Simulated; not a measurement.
# Sr3V2O8, a composed functional +U: a self-consistent calculation at fixed positions

Program: an electronic-structure code (development build), plane waves with its own PAW datasets. The cell is strained, with displaced atoms. It was generated, and needn't be a real material.

## Input

Lengths are in Å, energies in eV and positions fractional. Keys for the starting density, mixing and convergence are left out.

```yaml
crystal:
  lattice:
    - [2.85500508, 1.6557008, 6.74662907]
    - [-2.81335334, 1.65954155, 6.72822534]
    - [0.02415206, -3.37656294, 6.75227946]
  atoms:
    - { symbol: Sr, position: [0.00183286, 0.00366803, 0.00576796] }
    - { symbol: Sr, position: [0.80751647, 0.79109952, 0.80086266] }
    - { symbol: Sr, position: [0.22077795, 0.21343616, 0.1791978] }
    - { symbol: V, position: [0.59327939, 0.60353479, 0.58398141], spin: 2.0 }
    - { symbol: V, position: [0.39311567, 0.41433836, 0.41939153], spin: 2.0 }
    - { symbol: O, position: [0.67675995, 0.65990248, 0.68242187] }
    - { symbol: O, position: [0.31661393, 0.34623102, 0.31242649] }
    - { symbol: O, position: [0.73585705, 0.23606299, 0.72897374] }
    - { symbol: O, position: [0.71827451, 0.73168445, 0.24810966] }
    - { symbol: O, position: [0.25297303, 0.70201933, 0.74798267] }
    - { symbol: O, position: [0.26509895, 0.74677417, 0.287431] }
    - { symbol: O, position: [0.76077669, 0.2840695, 0.26900565] }
    - { symbol: O, position: [0.27116246, 0.26174861, 0.76769954] }
kpoints:
  mp_grid: { grid: [4, 4, 4], shift: [0.0, 0.0, 0.0] }
magnetization:
  spin_polarized: true
scf:
  occupations: { method: cold, width: 0.2235 }
hamiltonian:
  pseudopotentials: { kind: paw }
  xc: { exchange: pbe, correlation: pbe }
  hubbard:
    projectors: all-electron-ortho-atomic
    sites: [{ species: V, l: d, u: 2.2, j: 0.98 }]
basis:
  ecutwfc: 420
```

## Result

- Free energy: -21010.8717 eV per cell, -1616.2209 eV per atom (its zero depends on the PAW datasets)
- Energy extrapolated to zero smearing: -21010.8717 eV per cell
- Valence electrons: 104
- k-points at the start of the run: 36
- Spin: collinear, with every site's spin moment under 0.01 μB

Electrons near each atom are the smooth valence density's integral over a sphere (radii in Å: Sr 1.40, V 1.40, O 0.95). The spheres may overlap, only waves up to 11 Å⁻¹ are summed, and the values aren't ionic charges.

| Atom | Electrons |
|---|---|
| Sr 1 | 7.97 |
| Sr 2 | 7.99 |
| Sr 3 | 8.01 |
| V 4 | 15.56 |
| V 5 | 15.19 |
| O 6 | 5.79 |
| O 7 | 5.70 |
| O 8 | 5.69 |
| O 9 | 5.78 |
| O 10 | 5.78 |
| O 11 | 5.83 |
| O 12 | 5.68 |
| O 13 | 5.74 |

Long-wave Fourier components of the smooth valence density, as its integral over the cell times exp(-iG·r), in electrons:

| h k l | d, Å | Re | Im |
|---|---|---|---|
| 1 1 1 | 6.742 | -0.40 | 0.30 |
| 0 0 1 | 4.892 | -12.4 | 0.34 |
| 1 0 0 | 4.799 | -13.4 | -1.22 |
| 0 1 0 | 4.791 | -16.5 | 0.63 |
| 1 1 0 | 4.496 | 7.17 | 0.88 |
| 1 0 1 | 4.455 | 8.19 | -0.71 |
| 0 1 1 | 4.431 | 9.91 | -1.65 |
| 1 1 2 | 3.578 | -14.1 | 0.78 |
| 2 1 1 | 3.537 | -14.9 | -2.60 |
| 1 2 1 | 3.519 | -14.6 | 0.63 |
| 2 2 2 | 3.371 | -22.8 | 0.91 |
| 2 2 1 | 3.144 | 20.8 | -2.21 |
| 2 1 2 | 3.144 | 20.1 | -1.16 |
| 1 2 2 | 3.125 | 21.3 | -2.30 |

This state isn't known to be the ground state.
